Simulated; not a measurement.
# Fe4Si2O8, PBE +U: a self-consistent calculation at fixed positions

Program: an electronic-structure code (development build), plane waves with its own PAW datasets. The cell matches entry 9005822 of the Crystallography Open Database, at 1.030 times its volume per atom.

## Input

Lengths are in Å, energies in eV and positions fractional. Keys for the starting density, mixing and convergence are left out.

```yaml
crystal:
  lattice:
    - [0.0, 4.16012827, 4.16012827]
    - [4.16012827, 0.0, 4.16012827]
    - [4.16012827, 4.16012827, 0.0]
  atoms:
    - { symbol: Fe, position: [0.625, 0.625, 0.625], spin: 4.0 }
    - { symbol: Fe, position: [0.125, 0.625, 0.625], spin: 4.0 }
    - { symbol: Fe, position: [0.625, 0.625, 0.125], spin: -4.0 }
    - { symbol: Fe, position: [0.625, 0.125, 0.625], spin: -4.0 }
    - { symbol: Si, position: [0.0, 0.0, 0.0] }
    - { symbol: Si, position: [0.25, 0.25, 0.25] }
    - { symbol: O, position: [0.3658, 0.3658, 0.3658] }
    - { symbol: O, position: [0.3474, 0.8842, 0.8842] }
    - { symbol: O, position: [0.3658, 0.3658, 0.9026] }
    - { symbol: O, position: [0.8842, 0.3474, 0.8842] }
    - { symbol: O, position: [0.9026, 0.3658, 0.3658] }
    - { symbol: O, position: [0.8842, 0.8842, 0.8842] }
    - { symbol: O, position: [0.3658, 0.9026, 0.3658] }
    - { symbol: O, position: [0.8842, 0.8842, 0.3474] }
kpoints:
  mp_grid: { grid: [4, 4, 4], shift: [0.0, 0.0, 0.0] }
magnetization:
  spin_polarized: true
scf:
  occupations: { method: fermi_dirac, width: 0.0352 }
hamiltonian:
  pseudopotentials: { kind: paw }
  xc: pbe
  hubbard:
    projectors: all-electron-ortho-atomic
    sites: [{ species: Fe, l: d, u_eff: 4.99 }]
basis:
  ecutwfc: 420
```

## Result

- Free energy: -23732.1720 eV per cell, -1695.1551 eV per atom (its zero depends on the PAW datasets)
- Energy extrapolated to zero smearing: -23732.1720 eV per cell
- Valence electrons: 120
- k-points at the start of the run: 18
- Spin: collinear
- Total spin moment of the cell: about 0.0 μB

Electrons near each atom are the smooth valence density's integral over a sphere (radii in Å: Fe 1.40, Si 1.40, O 0.95). The spheres may overlap, only waves up to 11 Å⁻¹ are summed, and the values aren't ionic charges. The spin moments are the program's own, from other spheres that don't overlap.

| Atom | Electrons | Spin moment, μB |
|---|---|---|
| Fe 1 | 15.34 | 3.49 |
| Fe 2 | 15.34 | 3.49 |
| Fe 3 | 15.34 | -3.49 |
| Fe 4 | 15.34 | -3.49 |
| Si 5 | 6.52 | 0.00 |
| Si 6 | 6.52 | 0.00 |
| O 7 | 5.83 | -0.03 |
| O 8 | 5.83 | -0.03 |
| O 9 | 5.83 | 0.03 |
| O 10 | 5.83 | 0.03 |
| O 11 | 5.83 | -0.03 |
| O 12 | 5.83 | -0.03 |
| O 13 | 5.83 | 0.03 |
| O 14 | 5.83 | 0.03 |

Long-wave Fourier components of the smooth valence density, as its integral over the cell times exp(-iG·r), in electrons:

| h k l | d, Å | Re | Im |
|---|---|---|---|
| 0 0 1 | 4.804 | -14.4 | 14.4 |
| 0 1 0 | 4.804 | -14.4 | 14.4 |
| 1 0 0 | 4.804 | -14.4 | 14.4 |
| 1 1 1 | 4.804 | -14.4 | -14.4 |
| 0 1 -1 | 2.942 | 2.30 | 0.00 |
| 1 0 -1 | 2.942 | 2.32 | 0.00 |
| 1 1 2 | 2.942 | 2.32 | 0.00 |
| 1 2 1 | 2.942 | 2.32 | 0.00 |
| 1 -1 0 | 2.942 | 2.32 | 0.00 |
| 2 1 1 | 2.942 | 2.30 | 0.00 |
| 0 1 2 | 2.509 | 15.4 | 15.4 |
| 0 2 1 | 2.509 | 15.4 | 15.4 |
| 1 0 2 | 2.509 | 15.4 | 15.4 |
| 1 1 -1 | 2.509 | 15.4 | -15.4 |

This state isn't known to be the ground state.
